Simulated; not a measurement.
# IrCs2Cl6, PBE +U with spin-orbit coupling: a self-consistent calculation at fixed positions

Program: an electronic-structure code (development build), plane waves with its own PAW datasets. The cell is a known structure type with other elements put in, at an estimated volume. It was generated, and needn't be a real material.

## Input

Lengths are in Å, energies in eV and positions fractional. Keys for the starting density, mixing and convergence are left out.

```yaml
crystal:
  lattice:
    - [0.0, 5.3157784, 5.3157784]
    - [5.3157784, 0.0, 5.3157784]
    - [5.3157784, 5.3157784, 0.0]
  atoms:
    - { symbol: Ir, position: [0.0, 0.0, 0.0] }
    - { symbol: Cs, position: [0.25, 0.25, 0.25] }
    - { symbol: Cs, position: [0.75, 0.75, 0.75] }
    - { symbol: Cl, position: [0.783046186, 0.216953814, 0.216953814] }
    - { symbol: Cl, position: [0.216953814, 0.783046186, 0.783046186] }
    - { symbol: Cl, position: [0.216953814, 0.783046186, 0.216953814] }
    - { symbol: Cl, position: [0.783046186, 0.216953814, 0.783046186] }
    - { symbol: Cl, position: [0.216953814, 0.216953814, 0.783046186] }
    - { symbol: Cl, position: [0.783046186, 0.783046186, 0.216953814] }
kpoints:
  mp_grid: { grid: [3, 3, 3], shift: [0.0, 0.0, 0.0] }
magnetization:
  noncollinear: true
  spin_orbit: true
scf:
  occupations: { method: fermi_dirac }
hamiltonian:
  pseudopotentials: { kind: paw_fr }
  xc: pbe
  hubbard:
    projectors: all-electron-ortho-atomic
    sites: [{ species: Ir, l: d, u: 3.14, j: 0.51 }]
basis:
  ecutwfc: 420
```

## Result

- Free energy: -29803.8050 eV per cell, -3311.5339 eV per atom (its zero depends on the PAW datasets)
- Energy extrapolated to zero smearing: -29803.7355 eV per cell
- Valence electrons: 77
- k-points at the start of the run: 4
- Spin: spinor wavefunctions, with every site's spin moment under 0.01 μB

Electrons near each atom are the smooth valence density's integral over a sphere (radii in Å: Ir 1.40, Cs 1.40, Cl 1.28). The spheres may overlap, only waves up to 11 Å⁻¹ are summed, and the values aren't ionic charges.

| Atom | Electrons |
|---|---|
| Ir 1 | 16.16 |
| Cs 2 | 6.67 |
| Cs 3 | 6.67 |
| Cl 4 | 6.26 |
| Cl 5 | 6.26 |
| Cl 6 | 6.26 |
| Cl 7 | 6.26 |
| Cl 8 | 6.26 |
| Cl 9 | 6.26 |

Eigenvalues of the Hubbard occupation matrices (spin and orbital together):

- Ir 1 5d: 0.51 0.51 0.51 0.51 0.72 0.72 0.99 0.99 0.99 0.99

Long-wave Fourier components of the smooth valence density, as its integral over the cell times exp(-iG·r), in electrons:

| h k l | d, Å | Re | Im |
|---|---|---|---|
| 0 0 1 | 6.138 | 22.0 | 0.00 |
| 0 1 0 | 6.138 | 22.0 | 0.00 |
| 1 0 0 | 6.138 | 22.0 | 0.00 |
| 1 1 1 | 6.138 | 22.0 | 0.00 |
| 0 1 1 | 5.316 | 14.1 | 0.00 |
| 1 0 1 | 5.316 | 14.1 | 0.00 |
| 1 1 0 | 5.316 | 14.1 | 0.00 |
| 0 1 -1 | 3.759 | 12.7 | 0.00 |
| 1 0 -1 | 3.759 | 12.7 | 0.00 |
| 1 1 2 | 3.759 | 12.7 | 0.00 |
| 1 2 1 | 3.759 | 12.7 | 0.00 |
| 1 -1 0 | 3.759 | 12.7 | 0.00 |
| 2 1 1 | 3.759 | 12.7 | 0.00 |
| 0 1 2 | 3.205 | 9.04 | 0.00 |

A later search on this cell and these settings reached a state 29 meV per atom lower, so the state above isn't the ground state.
